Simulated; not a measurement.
# Re2Ag2O8, PBE: a self-consistent calculation at fixed positions

Program: an electronic-structure code (development build), plane waves with its own PAW datasets. The cell matches entry 2008824 of the Crystallography Open Database, at 0.979 times its volume per atom.

## Input

Lengths are in Å, energies in eV and positions fractional. Keys for the starting density, mixing and convergence are left out.

```yaml
crystal:
  lattice:
    - [0.0, 5.334776, 0.0]
    - [5.334776, 0.0, 0.0]
    - [2.667388, 2.667388, -5.855305]
  atoms:
    - { symbol: Re, position: [0.375, 0.125, 0.75] }
    - { symbol: Re, position: [0.625, 0.875, 0.25] }
    - { symbol: Ag, position: [0.125, 0.375, 0.25] }
    - { symbol: Ag, position: [0.875, 0.625, 0.75] }
    - { symbol: O, position: [0.42408, 0.27248, 0.91624] }
    - { symbol: O, position: [0.77248, 0.65968, 0.41624] }
    - { symbol: O, position: [0.15968, 0.81128, 0.91624] }
    - { symbol: O, position: [0.31128, 0.92408, 0.41624] }
    - { symbol: O, position: [0.57592, 0.72752, 0.08376] }
    - { symbol: O, position: [0.22752, 0.34032, 0.58376] }
    - { symbol: O, position: [0.84032, 0.18872, 0.08376] }
    - { symbol: O, position: [0.68872, 0.07592, 0.58376] }
kpoints:
  mp_grid: { grid: [4, 4, 3], shift: [0.0, 0.0, 0.5] }
magnetization:
  spin_polarized: false
scf:
  occupations: { method: fermi_dirac }
  lower_state_search: "off"
hamiltonian:
  pseudopotentials: { kind: paw }
  xc: pbe
basis:
  ecutwfc: 420
```

## Result

- Free energy: -41452.2206 eV per cell, -3454.3517 eV per atom (its zero depends on the PAW datasets)
- Energy extrapolated to zero smearing: -41452.2206 eV per cell
- Valence electrons: 116
- k-points at the start of the run: 26
- Spin: not polarised

Electrons near each atom are the smooth valence density's integral over a sphere (radii in Å: Re 1.40, Ag 1.40, O 0.95). The spheres may overlap, only waves up to 11 Å⁻¹ are summed, and the values aren't ionic charges.

| Atom | Electrons |
|---|---|
| Re 1 | 15.84 |
| Re 2 | 15.84 |
| Ag 3 | 17.76 |
| Ag 4 | 17.76 |
| O 5 | 5.77 |
| O 6 | 5.77 |
| O 7 | 5.77 |
| O 8 | 5.77 |
| O 9 | 5.77 |
| O 10 | 5.77 |
| O 11 | 5.77 |
| O 12 | 5.77 |

Long-wave Fourier components of the smooth valence density, as its integral over the cell times exp(-iG·r), in electrons:

| h k l | d, Å | Re | Im |
|---|---|---|---|
| 0 1 0 | 4.855 | -0.35 | 0.00 |
| 0 1 1 | 4.855 | -0.35 | 0.00 |
| 1 0 0 | 4.855 | 0.35 | 0.00 |
| 1 0 1 | 4.855 | -0.35 | 0.00 |
| 1 1 0 | 3.171 | -44.6 | 0.00 |
| 1 1 2 | 3.171 | 44.6 | 0.00 |
| 1 -1 1 | 3.171 | 44.6 | 0.00 |
| 1 -1 -1 | 3.171 | -44.6 | 0.00 |
| 0 1 2 | 3.150 | -0.51 | 0.00 |
| 0 1 -1 | 3.150 | -0.51 | 0.00 |
| 1 0 2 | 3.150 | 0.51 | 0.00 |
| 1 0 -1 | 3.150 | -0.51 | 0.00 |
| 0 0 2 | 2.928 | -23.3 | 0.00 |
| 0 2 1 | 2.667 | 20.0 | 0.00 |

This state isn't known to be the ground state.
